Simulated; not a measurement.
# O6Cr2, r2SCAN: a self-consistent calculation at fixed positions

Program: an electronic-structure code (development build), plane waves with its own PAW datasets. The cell matches entry 1535017 of the Crystallography Open Database, at 1.000 times its volume per atom.

## Input

Lengths are in Å, energies in eV and positions fractional. Keys for the starting density, mixing and convergence are left out.

```yaml
crystal:
  lattice:
    - [2.3945, 4.2785, 0.0]
    - [2.3945, -4.2785, 0.0]
    - [0.0, 0.0, -5.743]
  atoms:
    - { symbol: O, position: [0.142, 0.458, 0.75] }
    - { symbol: O, position: [0.458, 0.142, 0.25] }
    - { symbol: Cr, position: [0.9, 0.1, 0.75], spin: 3.0 }
    - { symbol: Cr, position: [0.1, 0.9, 0.25], spin: 3.0 }
    - { symbol: O, position: [0.883, 0.883, 0.0] }
    - { symbol: O, position: [0.883, 0.883, 0.5] }
    - { symbol: O, position: [0.658, 0.208, 0.75] }
    - { symbol: O, position: [0.208, 0.658, 0.25] }
kpoints:
  mp_grid: { grid: [4, 4, 3], shift: [0.5, 0.5, 0.5] }
magnetization:
  spin_polarized: true
scf:
  occupations: { method: gaussian, width: 0.2574 }
hamiltonian:
  pseudopotentials: { kind: paw }
  xc: r2scan
basis:
  ecutwfc: 500
```

## Result

- Free energy: -10171.3783 eV per cell, -1271.4223 eV per atom (its zero depends on the PAW datasets)
- Energy extrapolated to zero smearing: -10171.3783 eV per cell
- Valence electrons: 64
- k-points at the start of the run: 12
- Spin: collinear, with every site's spin moment under 0.01 μB

Electrons near each atom are the smooth valence density's integral over a sphere (radii in Å: O 0.95, Cr 1.40). The spheres may overlap, only waves up to 11 Å⁻¹ are summed, and the values aren't ionic charges.

| Atom | Electrons |
|---|---|
| O 1 | 5.78 |
| O 2 | 5.78 |
| Cr 3 | 17.02 |
| Cr 4 | 17.02 |
| O 5 | 5.76 |
| O 6 | 5.76 |
| O 7 | 5.76 |
| O 8 | 5.76 |

Long-wave Fourier components of the smooth valence density, as its integral over the cell times exp(-iG·r), in electrons:

| h k l | d, Å | Re | Im |
|---|---|---|---|
| 1 -1 0 | 4.279 | 3.12 | 0.00 |
| 0 1 0 | 4.179 | 21.9 | 0.95 |
| 1 0 0 | 4.179 | 21.9 | 0.95 |
| 1 -1 1 | 3.431 | -24.5 | 0.00 |
| 1 -1 -1 | 3.431 | 24.5 | 0.00 |
| 0 1 1 | 3.379 | 17.6 | -3.73 |
| 0 1 -1 | 3.379 | -17.6 | 3.73 |
| 1 0 1 | 3.379 | -17.6 | 3.73 |
| 1 0 -1 | 3.379 | 17.6 | -3.73 |
| 0 0 2 | 2.872 | -26.2 | 0.00 |
| 1 -2 0 | 2.451 | 5.97 | -13.5 |
| 2 -1 0 | 2.451 | 5.97 | 13.5 |
| 1 1 0 | 2.394 | 15.2 | 17.2 |
| 1 -1 2 | 2.384 | 12.8 | 0.00 |

This state isn't known to be the ground state.
